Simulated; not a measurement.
# Rh4As4, a composed functional: a self-consistent calculation at fixed positions

Program: an electronic-structure code (development build), plane waves with its own PAW datasets. The cell is strained, with displaced atoms. It was generated, and needn't be a real material.

## Input

Lengths are in Å, energies in eV and positions fractional. Keys for the starting density, mixing and convergence are left out.

```yaml
crystal:
  lattice:
    - [5.938826, 0.097369, 0.007923]
    - [0.062025, 3.583572, -0.010819]
    - [0.008459, -0.018133, 6.043306]
  atoms:
    - { symbol: Rh, position: [0.053523, 0.251721, 0.210045] }
    - { symbol: Rh, position: [0.442301, 0.737239, 0.712324] }
    - { symbol: Rh, position: [0.549248, 0.246426, 0.302709] }
    - { symbol: Rh, position: [0.952401, 0.748102, 0.788821] }
    - { symbol: As, position: [0.21016, 0.252271, 0.581183] }
    - { symbol: As, position: [0.283342, 0.751927, 0.076344] }
    - { symbol: As, position: [0.712791, 0.246035, 0.926398] }
    - { symbol: As, position: [0.797918, 0.749665, 0.426331] }
kpoints:
  mp_grid: { grid: [3, 5, 3], shift: [0.0, 0.0, 0.0] }
magnetization:
  spin_polarized: false
scf:
  occupations: { method: fermi_dirac, width: 0.1056 }
  lower_state_search: "off"
hamiltonian:
  pseudopotentials: { kind: paw }
  xc: { exchange: { pbe: 0.73, rpw86: 0.27 }, correlation: lda }
basis:
  ecutwfc: 420
```

## Result

- Free energy: -45468.5813 eV per cell, -5683.5727 eV per atom (its zero depends on the PAW datasets)
- Energy extrapolated to zero smearing: -45468.5081 eV per cell
- Valence electrons: 128
- k-points at the start of the run: 23
- Spin: not polarised

Electrons near each atom are the smooth valence density's integral over a sphere (radii in Å: Rh 1.40, As 1.40). The spheres may overlap, only waves up to 11 Å⁻¹ are summed, and the values aren't ionic charges.

| Atom | Electrons |
|---|---|
| Rh 1 | 16.54 |
| Rh 2 | 16.52 |
| Rh 3 | 16.46 |
| Rh 4 | 16.55 |
| As 5 | 14.43 |
| As 6 | 14.42 |
| As 7 | 14.33 |
| As 8 | 14.38 |

Long-wave Fourier components of the smooth valence density, as the integral over the cell of the density times exp(-iG·r), in electrons:

| h k l | d, Å | Re | Im |
|---|---|---|---|
| 0 0 1 | 6.043 | -0.85 | 0.77 |
| 1 0 0 | 5.936 | 1.56 | -1.53 |
| 1 0 1 | 4.241 | 3.30 | -0.59 |
| 1 0 -1 | 4.229 | 2.23 | -0.28 |
| 0 1 0 | 3.582 | -0.75 | -0.04 |
| 1 1 0 | 3.114 | 0.88 | 1.75 |
| 0 1 -1 | 3.090 | 24.1 | 1.74 |
| 0 1 1 | 3.073 | -22.9 | -0.49 |
| 1 -1 0 | 3.022 | -0.41 | -0.46 |
| 0 0 2 | 3.022 | -14.0 | 0.85 |
| 2 0 0 | 2.968 | -1.20 | 0.68 |
| 1 1 -1 | 2.772 | 29.4 | -2.49 |
| 1 1 1 | 2.764 | 28.9 | -0.09 |
| 1 -1 1 | 2.710 | -29.6 | 1.70 |

This state isn't known to be the ground state.
